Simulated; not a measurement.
# Hg2O2Sr, PBE: a self-consistent calculation at fixed positions

Program: an electronic-structure code (development build), plane waves with its own PAW datasets. The cell is a known structure type with other elements put in, at an estimated volume. It was generated, and needn't be a real material.

## Input

Lengths are in Å, energies in eV and positions fractional. Keys for the starting density, mixing and convergence are left out.

```yaml
crystal:
  lattice:
    - [2.484205, 4.302763, 0.0]
    - [-2.484205, 4.302763, 0.0]
    - [0.0, 0.0, 5.183711]
  atoms:
    - { symbol: Hg, position: [0.3333, 0.3334, 0.0976] }
    - { symbol: Hg, position: [0.6667, 0.6666, 0.9024] }
    - { symbol: O, position: [0.3333, 0.3334, 0.4589] }
    - { symbol: O, position: [0.6667, 0.6666, 0.5411] }
    - { symbol: Sr, position: [0.0, 0.0, 0.0] }
kpoints:
  mp_grid: { grid: [4, 4, 4], shift: [0.0, 0.0, 0.0] }
magnetization:
  spin_polarized: false
scf:
  occupations: { method: fermi_dirac }
  lower_state_search: "off"
hamiltonian:
  pseudopotentials: { kind: paw }
  xc: pbe
basis:
  ecutwfc: 420
```

## Result

- Free energy: -32298.5671 eV per cell, -6459.7134 eV per atom (its zero depends on the PAW datasets)
- Energy extrapolated to zero smearing: -32298.5063 eV per cell
- Valence electrons: 62
- k-points at the start of the run: 24
- Spin: not polarised

Electrons near each atom are the smooth valence density's integral over a sphere (radii in Å: Hg 1.40, O 0.95, Sr 1.40). The spheres may overlap, only waves up to 11 Å⁻¹ are summed, and the values aren't ionic charges.

| Atom | Electrons |
|---|---|
| Hg 1 | 18.99 |
| Hg 2 | 18.99 |
| O 3 | 5.49 |
| O 4 | 5.49 |
| Sr 5 | 8.15 |

Long-wave Fourier components of the smooth valence density, as its integral over the cell times exp(-iG·r), in electrons:

| h k l | d, Å | Re | Im |
|---|---|---|---|
| 0 0 1 | 5.184 | 23.9 | 0.00 |
| 0 1 0 | 4.303 | -14.6 | 0.00 |
| 1 0 0 | 4.303 | -14.6 | 0.00 |
| 1 1 0 | 4.303 | -14.6 | 0.00 |
| 0 1 1 | 3.311 | -16.6 | 0.00 |
| 0 1 -1 | 3.311 | 14.0 | 0.00 |
| 1 0 1 | 3.311 | -16.6 | 0.00 |
| 1 0 -1 | 3.311 | 14.1 | 0.00 |
| 1 1 1 | 3.311 | 14.1 | 0.00 |
| 1 1 -1 | 3.311 | -16.6 | 0.00 |
| 0 0 2 | 2.592 | 18.7 | 0.00 |
| 1 2 0 | 2.484 | 31.6 | 0.00 |
| 1 -1 0 | 2.484 | 31.6 | 0.00 |
| 2 1 0 | 2.484 | 31.6 | 0.00 |

This state isn't known to be the ground state.
